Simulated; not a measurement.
# Ni2Ce2Si2, PBE: a self-consistent calculation at fixed positions

Program: an electronic-structure code (development build), plane waves with its own PAW datasets. The cell is a known structure type with other elements put in, at an estimated volume. It was generated, and needn't be a real material.

## Input

Lengths are in Å, energies in eV and positions fractional. Keys for the starting density, mixing and convergence are left out.

```yaml
crystal:
  lattice:
    - [4.162252, 0.0, 0.0]
    - [0.0, 4.162252, 0.0]
    - [0.0, 0.0, 6.836922]
  atoms:
    - { symbol: Ni, position: [0.75, 0.25, 0.0] }
    - { symbol: Ni, position: [0.25, 0.75, 0.0] }
    - { symbol: Ce, position: [0.25, 0.25, 0.676] }
    - { symbol: Ce, position: [0.75, 0.75, 0.324] }
    - { symbol: Si, position: [0.25, 0.25, 0.173] }
    - { symbol: Si, position: [0.75, 0.75, 0.827] }
kpoints:
  mp_grid: { grid: [4, 4, 3], shift: [0.5, 0.5, 0.0] }
magnetization:
  spin_polarized: false
scf:
  occupations: { method: fermi_dirac, width: 0.1172 }
  lower_state_search: "off"
hamiltonian:
  pseudopotentials: { kind: paw }
  xc: pbe
basis:
  ecutwfc: 420
```

## Result

- Free energy: -26106.4651 eV per cell, -4351.0775 eV per atom (its zero depends on the PAW datasets)
- Energy extrapolated to zero smearing: -26106.1250 eV per cell
- Valence electrons: 68
- k-points at the start of the run: 6
- Spin: not polarised

Electrons near each atom are the smooth valence density's integral over a sphere (radii in Å: Ni 1.38, Ce 1.40, Si 1.40). The spheres may overlap, only waves up to 11 Å⁻¹ are summed, and the values aren't ionic charges.

| Atom | Electrons |
|---|---|
| Ni 1 | 17.86 |
| Ni 2 | 17.86 |
| Ce 3 | 9.35 |
| Ce 4 | 9.35 |
| Si 5 | 3.50 |
| Si 6 | 3.50 |

Long-wave Fourier components of the smooth valence density, as its integral over the cell times exp(-iG·r), in electrons:

| h k l | d, Å | Re | Im |
|---|---|---|---|
| 0 0 1 | 6.837 | 28.2 | 0.00 |
| 0 1 1 | 3.555 | 7.58 | 0.00 |
| 0 1 -1 | 3.555 | -7.58 | 0.00 |
| 1 0 1 | 3.555 | 7.58 | 0.00 |
| 1 0 -1 | 3.555 | -7.58 | 0.00 |
| 0 0 2 | 3.418 | 20.2 | 0.00 |
| 1 1 0 | 2.943 | 16.2 | 0.00 |
| 1 -1 0 | 2.943 | -16.2 | 0.00 |
| 1 1 1 | 2.703 | 28.5 | 0.00 |
| 1 1 -1 | 2.703 | 28.5 | 0.00 |
| 1 -1 1 | 2.703 | -28.5 | 0.00 |
| 1 -1 -1 | 2.703 | -28.5 | 0.00 |
| 0 1 2 | 2.642 | -6.74 | 0.00 |
| 0 1 -2 | 2.642 | 6.74 | 0.00 |

This state isn't known to be the ground state.
